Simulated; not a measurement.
# Sn2Lu2AgTa, a composed functional: a self-consistent calculation at fixed positions

Program: an electronic-structure code (development build), plane waves with its own PAW datasets. The cell is a crystal's, with a point defect. It was generated, and needn't be a real material.

## Input

Lengths are in Å, energies in eV and positions fractional. Keys for the starting density, mixing and convergence are left out.

```yaml
crystal:
  lattice:
    - [4.649736, -0.008815, -0.006875]
    - [-2.332502, 4.034206, 0.003361]
    - [-0.010727, -0.000138, 7.208586]
  atoms:
    - { symbol: Sn, position: [0.347874, 0.671939, 0.264487] }
    - { symbol: Sn, position: [0.700507, 0.394079, 0.757233] }
    - { symbol: Lu, position: [0.942051, 0.976646, 0.997127] }
    - { symbol: Lu, position: [0.064224, 0.984313, 0.506618] }
    - { symbol: Ag, position: [0.328142, 0.692564, 0.68051] }
    - { symbol: Ta, position: [0.662312, 0.314554, 0.169884] }
kpoints:
  mp_grid: { grid: [5, 5, 3], shift: [0.5, 0.0, 0.5] }
magnetization:
  spin_polarized: false
scf:
  occupations: { method: fermi_dirac }
  lower_state_search: "off"
hamiltonian:
  pseudopotentials: { kind: paw }
  xc: { exchange: r2scan, correlation: pbe }
basis:
  ecutwfc: 500
```

## Result

- Free energy: -59104.5353 eV per cell, -9850.7559 eV per atom (its zero depends on the PAW datasets)
- Energy extrapolated to zero smearing: -59104.4473 eV per cell
- Valence electrons: 110
- k-points at the start of the run: 38
- Spin: not polarised

Electrons near each atom are the smooth valence density's integral over a sphere (radii in Å: Sn 1.40, Lu 1.40, Ag 1.40, Ta 1.40). The spheres may overlap, only waves up to 11 Å⁻¹ are summed, and the values aren't ionic charges.

| Atom | Electrons |
|---|---|
| Sn 1 | 12.55 |
| Sn 2 | 12.50 |
| Lu 3 | 22.98 |
| Lu 4 | 22.90 |
| Ag 5 | 18.33 |
| Ta 6 | 11.27 |

Long-wave Fourier components of the smooth valence density, as its integral over the cell times exp(-iG·r), in electrons:

| h k l | d, Å | Re | Im |
|---|---|---|---|
| 0 0 1 | 7.209 | -2.43 | 7.31 |
| 1 -1 0 | 4.034 | 13.7 | -1.63 |
| 0 1 0 | 4.030 | 17.8 | 13.6 |
| 1 0 0 | 4.021 | 16.1 | -5.12 |
| 0 0 2 | 3.604 | 5.66 | -16.0 |
| 1 -1 -1 | 3.524 | 1.65 | 6.91 |
| 0 1 -1 | 3.518 | 4.96 | -5.45 |
| 0 1 1 | 3.517 | -3.80 | -12.8 |
| 1 -1 1 | 3.517 | 6.09 | 1.83 |
| 1 0 -1 | 3.515 | 0.72 | 22.5 |
| 1 0 1 | 3.508 | 2.21 | 24.7 |
| 1 -1 -2 | 2.691 | 40.6 | -14.1 |
| 1 0 -2 | 2.687 | 45.1 | -2.66 |
| 0 1 -2 | 2.687 | 41.5 | -5.23 |

This state isn't known to be the ground state.
